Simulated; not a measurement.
# AgCoO2, PBE with spin-orbit coupling: a self-consistent calculation at fixed positions

Program: an electronic-structure code (development build), plane waves with its own PAW datasets. The cell is a known structure type with other elements put in, then strained and with its atoms displaced. It was generated, and needn't be a real material.

## Input

Lengths are in Å, energies in eV and positions fractional. Keys for the starting density, mixing and convergence are left out.

```yaml
crystal:
  lattice:
    - [0.633125, -2.886664, -0.096441]
    - [0.748657, -1.412255, -2.568841]
    - [5.431255, 3.019813, -0.105079]
  atoms:
    - { symbol: Ag, position: [0.023927, 0.976166, 0.993409] }
    - { symbol: Co, position: [0.999971, 0.574142, 0.554886] }
    - { symbol: O, position: [0.272872, 0.879993, 0.356776] }
    - { symbol: O, position: [0.809882, 0.049291, 0.656064] }
kpoints:
  mp_grid: { grid: [8, 7, 3], shift: [0.5, 0.5, 0.0] }
magnetization:
  noncollinear: true
  spin_orbit: true
scf:
  occupations: { method: cold, width: 0.0157 }
hamiltonian:
  pseudopotentials: { kind: paw_fr }
  xc: pbe
basis:
  ecutwfc: 420
```

## Result

- Free energy: -13848.6448 eV per cell, -3462.1612 eV per atom (its zero depends on the PAW datasets)
- Energy extrapolated to zero smearing: -13848.6448 eV per cell
- Valence electrons: 48
- k-points at the start of the run: 84
- Spin: spinor wavefunctions, with every site's spin moment under 0.01 μB

Electrons near each atom are the smooth valence density's integral over a sphere (radii in Å: Ag 1.40, Co 1.39, O 0.95). The spheres may overlap, only waves up to 11 Å⁻¹ are summed, and the values aren't ionic charges.

| Atom | Electrons |
|---|---|
| Ag 1 | 18.27 |
| Co 2 | 18.95 |
| O 3 | 5.62 |
| O 4 | 6.15 |

Long-wave Fourier components of the smooth valence density, as the integral over the cell of the density times exp(-iG·r), in electrons:

| h k l | d, Å | Re | Im |
|---|---|---|---|
| 0 0 1 | 5.840 | -4.25 | 6.09 |
| 0 0 2 | 2.920 | 19.2 | -6.50 |
| 1 1 0 | 2.580 | 5.60 | 5.01 |
| 1 1 -1 | 2.530 | 24.4 | -1.83 |
| 0 1 0 | 2.505 | 7.02 | 8.15 |
| 1 0 -1 | 2.490 | 5.44 | -7.12 |
| 0 1 1 | 2.484 | 17.5 | -6.23 |
| 1 0 0 | 2.345 | 21.7 | -1.70 |
| 1 0 -2 | 2.240 | 10.8 | 5.68 |
| 1 1 1 | 2.220 | 9.88 | -6.66 |
| 0 1 -1 | 2.155 | 13.5 | -1.90 |
| 1 1 -2 | 2.128 | -6.84 | -3.27 |
| 0 1 2 | 2.116 | 0.00 | 10.6 |
| 1 0 1 | 1.957 | -5.61 | 3.80 |

This state isn't known to be the ground state.
